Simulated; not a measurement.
# LaPt2Si2, a composed functional: a self-consistent calculation at fixed positions

Program: an electronic-structure code (development build), plane waves with its own PAW datasets. The cell is a known structure type with other elements put in, at an estimated volume. It was generated, and needn't be a real material.

## Input

Lengths are in Å, energies in eV and positions fractional. Keys for the starting density, mixing and convergence are left out.

```yaml
crystal:
  lattice:
    - [0.0, 4.24593, 0.0]
    - [4.24593, 0.0, 0.0]
    - [2.122965, 2.122965, -5.006346]
  atoms:
    - { symbol: La, position: [0.0, 0.0, 0.0] }
    - { symbol: Pt, position: [0.75, 0.25, 0.5] }
    - { symbol: Pt, position: [0.25, 0.75, 0.5] }
    - { symbol: Si, position: [0.375, 0.375, 0.25] }
    - { symbol: Si, position: [0.625, 0.625, 0.75] }
kpoints:
  mp_grid: { grid: [5, 5, 4], shift: [0.0, 0.0, 0.0] }
magnetization:
  spin_polarized: false
scf:
  occupations: { method: fermi_dirac, width: 0.0348 }
  lower_state_search: "off"
hamiltonian:
  pseudopotentials: { kind: paw }
  xc: { exchange: { b88: 0.24, rpw86: 0.76 }, correlation: lda }
basis:
  ecutwfc: 420
```

## Result

- Free energy: -33054.0344 eV per cell, -6610.8069 eV per atom (its zero depends on the PAW datasets)
- Energy extrapolated to zero smearing: -33054.0299 eV per cell
- Valence electrons: 55
- k-points at the start of the run: 33
- Spin: not polarised

Electrons near each atom are the smooth valence density's integral over a sphere (radii in Å: La 1.40, Pt 1.40, Si 1.40). The spheres may overlap, only waves up to 11 Å⁻¹ are summed, and the values aren't ionic charges.

| Atom | Electrons |
|---|---|
| La 1 | 8.28 |
| Pt 2 | 17.26 |
| Pt 3 | 17.26 |
| Si 4 | 3.80 |
| Si 5 | 3.80 |

Long-wave Fourier components of the smooth valence density, as its integral over the cell times exp(-iG·r), in electrons:

| h k l | d, Å | Re | Im |
|---|---|---|---|
| 0 0 1 | 5.006 | -22.4 | 0.00 |
| 0 1 0 | 3.909 | 3.07 | 0.00 |
| 0 1 1 | 3.909 | 3.07 | 0.00 |
| 1 0 0 | 3.909 | 3.07 | 0.00 |
| 1 0 1 | 3.909 | 3.07 | 0.00 |
| 1 1 1 | 3.002 | -15.6 | 0.00 |
| 1 -1 0 | 3.002 | -15.6 | 0.00 |
| 0 1 2 | 2.624 | 4.08 | 0.00 |
| 0 1 -1 | 2.624 | 4.08 | 0.00 |
| 1 0 2 | 2.624 | 4.08 | 0.00 |
| 1 0 -1 | 2.624 | 4.08 | 0.00 |
| 1 1 0 | 2.575 | 21.5 | 0.00 |
| 1 -1 1 | 2.575 | 21.5 | 0.00 |
| 1 -1 -1 | 2.575 | 21.5 | 0.00 |

This state isn't known to be the ground state.
